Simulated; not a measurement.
# AgEr, a composed functional: a self-consistent calculation at fixed positions

Program: an electronic-structure code (development build), plane waves with its own PAW datasets. The cell matches entry 1509303 of the Crystallography Open Database, at 0.972 times its volume per atom.

## Input

Lengths are in Å, energies in eV and positions fractional. Keys for the starting density, mixing and convergence are left out.

```yaml
crystal:
  lattice:
    - [3.539957, 0.0, 0.0]
    - [0.0, 3.539957, 0.0]
    - [0.0, 0.0, 3.539957]
  atoms:
    - { symbol: Ag, position: [0.0, 0.0, 0.0], spin: 0.0 }
    - { symbol: Er, position: [0.5, 0.5, 0.5], spin: 3.0 }
kpoints:
  mp_grid: { grid: [3, 3, 3], shift: [0, 0, 0] }
magnetization:
  spin_polarized: true
scf:
  occupations: { method: fermi_dirac }
hamiltonian:
  pseudopotentials: { kind: paw }
  xc: { preset: r2scan0, exx: 0.138 }
basis:
  ecutwfc: 500
```

## Result

The hybrid ran on the mesh above. Its free energy and density were then corrected to a 5×5×5 mesh, by adding the change that an r2SCAN run showed between the two meshes.

- Free energy: -19701.4597 eV per cell, -9850.7299 eV per atom (its zero depends on the PAW datasets)
- Valence electrons: 41
- Spin: collinear
- Total spin moment of the cell: about 3.1 μB

Electrons near each atom are the smooth valence density's integral over a sphere (radii in Å: Ag 1.40, Er 1.40). The spheres may overlap, only waves up to 11 Å⁻¹ are summed, and the values aren't ionic charges. The spin moments are the program's own, from other spheres that don't overlap.

| Atom | Electrons | Spin moment, μB |
|---|---|---|
| Ag 1 | 18.25 | 0.09 |
| Er 2 | 19.79 | 3.19 |

Long-wave Fourier components of the smooth valence density, as its integral over the cell times exp(-iG·r), in electrons:

| h k l | d, Å | Re | Im |
|---|---|---|---|
| 0 0 1 | 3.540 | -1.69 | 0.00 |
| 0 1 0 | 3.540 | -1.69 | 0.00 |
| 1 0 0 | 3.540 | -1.69 | 0.00 |
| 0 1 1 | 2.503 | 23.3 | 0.00 |
| 0 1 -1 | 2.503 | 23.4 | 0.00 |
| 1 0 1 | 2.503 | 23.4 | 0.00 |
| 1 0 -1 | 2.503 | 23.3 | 0.00 |
| 1 1 0 | 2.503 | 23.4 | 0.00 |
| 1 -1 0 | 2.503 | 23.3 | 0.00 |
| 1 1 1 | 2.044 | -1.92 | 0.00 |
| 1 1 -1 | 2.044 | -1.94 | 0.00 |
| 1 -1 1 | 2.044 | -1.94 | 0.00 |
| 1 -1 -1 | 2.044 | -1.96 | 0.00 |
| 0 0 2 | 1.770 | 15.5 | 0.00 |

This state isn't known to be the ground state. A hybrid can settle in a wrong state on a partly filled d or f shell, so these values are doubtful.
